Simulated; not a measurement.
# H2, r2SCAN: a self-consistent calculation at fixed positions

Program: an electronic-structure code (development build), plane waves with its own PAW datasets. The cell is a crystal's, with a point defect. It was generated, and needn't be a real material.

## Input

Lengths are in Å, energies in eV and positions fractional. Keys for the starting density, mixing and convergence are left out.

```yaml
crystal:
  lattice:
    - [0.047296, 2.520662, 2.541852]
    - [2.615155, 0.036593, 2.552556]
    - [2.629013, 2.545223, 0.022735]
  atoms:
    - { symbol: H, position: [0.235109, 0.33132, 0.281174] }
    - { symbol: H, position: [0.840408, 0.83698, 0.750078] }
kpoints:
  mp_grid: { grid: [6, 6, 6], shift: [0.0, 0.0, 0.0] }
magnetization:
  spin_polarized: false
scf:
  occupations: { method: fermi_dirac }
  lower_state_search: "off"
hamiltonian:
  pseudopotentials: { kind: paw }
  xc: r2scan
basis:
  ecutwfc: 500
```

## Result

- Free energy: -26.9531 eV per cell, -13.4766 eV per atom (its zero depends on the PAW datasets)
- Energy extrapolated to zero smearing: -26.9461 eV per cell
- Valence electrons: 2
- k-points at the start of the run: 112
- Spin: not polarised

Electrons near each atom are the smooth valence density's integral over a sphere (radii in Å: H 0.66). The spheres may overlap, only waves up to 11 Å⁻¹ are summed, and the values aren't ionic charges.

| Atom | Electrons |
|---|---|
| H 1 | 0.38 |
| H 2 | 0.38 |

Long-wave Fourier components of the smooth valence density, as its integral over the cell times exp(-iG·r), in electrons:

| h k l | d, Å | Re | Im |
|---|---|---|---|
| 1 1 1 | 2.984 | -0.21 | 0.25 |
| 0 0 1 | 2.949 | -0.12 | 0.01 |
| 0 1 0 | 2.928 | 0.03 | -0.02 |
| 1 0 0 | 2.912 | 0.39 | -0.09 |
| 0 1 1 | 2.598 | -0.69 | 0.50 |
| 1 1 0 | 2.536 | -0.53 | 0.51 |
| 1 0 1 | 2.514 | -0.72 | 0.25 |
| 1 1 2 | 1.829 | 0.26 | -0.38 |
| 1 2 1 | 1.826 | 0.08 | -0.43 |
| 1 0 -1 | 1.803 | 0.40 | -0.06 |
| 2 1 1 | 1.789 | 0.16 | -0.31 |
| 1 -1 0 | 1.785 | 0.40 | 0.12 |
| 0 1 -1 | 1.781 | 0.38 | -0.18 |
| 1 2 2 | 1.575 | 0.01 | -0.07 |

This state isn't known to be the ground state.
